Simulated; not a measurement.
# As2Rh2La2, PBE: a self-consistent calculation at fixed positions

Program: an electronic-structure code (development build), plane waves with its own PAW datasets. The cell is strained, with displaced atoms. It was generated, and needn't be a real material.

## Input

Lengths are in Å, energies in eV and positions fractional. Keys for the starting density, mixing and convergence are left out.

```yaml
crystal:
  lattice:
    - [0.053482, 4.404987, -0.056415]
    - [4.203545, 0.053482, -0.088122]
    - [2.285836, 2.329952, -7.663008]
  atoms:
    - { symbol: As, position: [0.031254, 0.008622, 0.992822] }
    - { symbol: As, position: [0.733454, 0.250672, 0.505224] }
    - { symbol: Rh, position: [0.163215, 0.222724, 0.652733] }
    - { symbol: Rh, position: [0.899664, 0.388705, 0.190172] }
    - { symbol: La, position: [0.583798, 0.611449, 0.827001] }
    - { symbol: La, position: [0.359588, 0.832463, 0.34432] }
kpoints:
  mp_grid: { grid: [4, 5, 3], shift: [0.0, 0.0, 0.0] }
magnetization:
  spin_polarized: false
scf:
  occupations: { method: gaussian, width: 0.0247 }
  lower_state_search: "off"
hamiltonian:
  pseudopotentials: { kind: paw }
  xc: pbe
basis:
  ecutwfc: 420
```

## Result

- Free energy: -35024.6993 eV per cell, -5837.4499 eV per atom (its zero depends on the PAW datasets)
- Energy extrapolated to zero smearing: -35024.6989 eV per cell
- Valence electrons: 86
- k-points at the start of the run: 31
- Spin: not polarised

Electrons near each atom are the smooth valence density's integral over a sphere (radii in Å: As 1.40, Rh 1.40, La 1.40). The spheres may overlap, only waves up to 11 Å⁻¹ are summed, and the values aren't ionic charges.

| Atom | Electrons |
|---|---|
| As 1 | 14.15 |
| As 2 | 14.39 |
| Rh 3 | 16.35 |
| Rh 4 | 16.31 |
| La 5 | 8.16 |
| La 6 | 8.19 |

Long-wave Fourier components of the smooth valence density, as its integral over the cell times exp(-iG·r), in electrons:

| h k l | d, Å | Re | Im |
|---|---|---|---|
| 0 0 1 | 7.584 | -4.13 | -0.17 |
| 1 0 1 | 4.257 | 22.4 | -6.06 |
| 1 0 0 | 4.200 | 18.9 | 4.39 |
| 0 1 1 | 4.091 | 7.20 | 19.6 |
| 0 1 0 | 4.005 | 2.40 | -24.7 |
| 0 0 2 | 3.792 | 4.11 | -10.5 |
| 1 0 2 | 3.363 | 1.52 | -10.4 |
| 0 1 2 | 3.298 | -5.11 | -0.70 |
| 1 0 -1 | 3.280 | 2.11 | 2.97 |
| 0 1 -1 | 3.167 | 0.14 | 7.41 |
| 1 1 1 | 3.076 | -0.35 | -6.56 |
| 1 -1 0 | 3.003 | -0.78 | 3.54 |
| 1 1 2 | 2.899 | 15.6 | 23.2 |
| 1 1 0 | 2.804 | 11.2 | -24.4 |

This state isn't known to be the ground state.
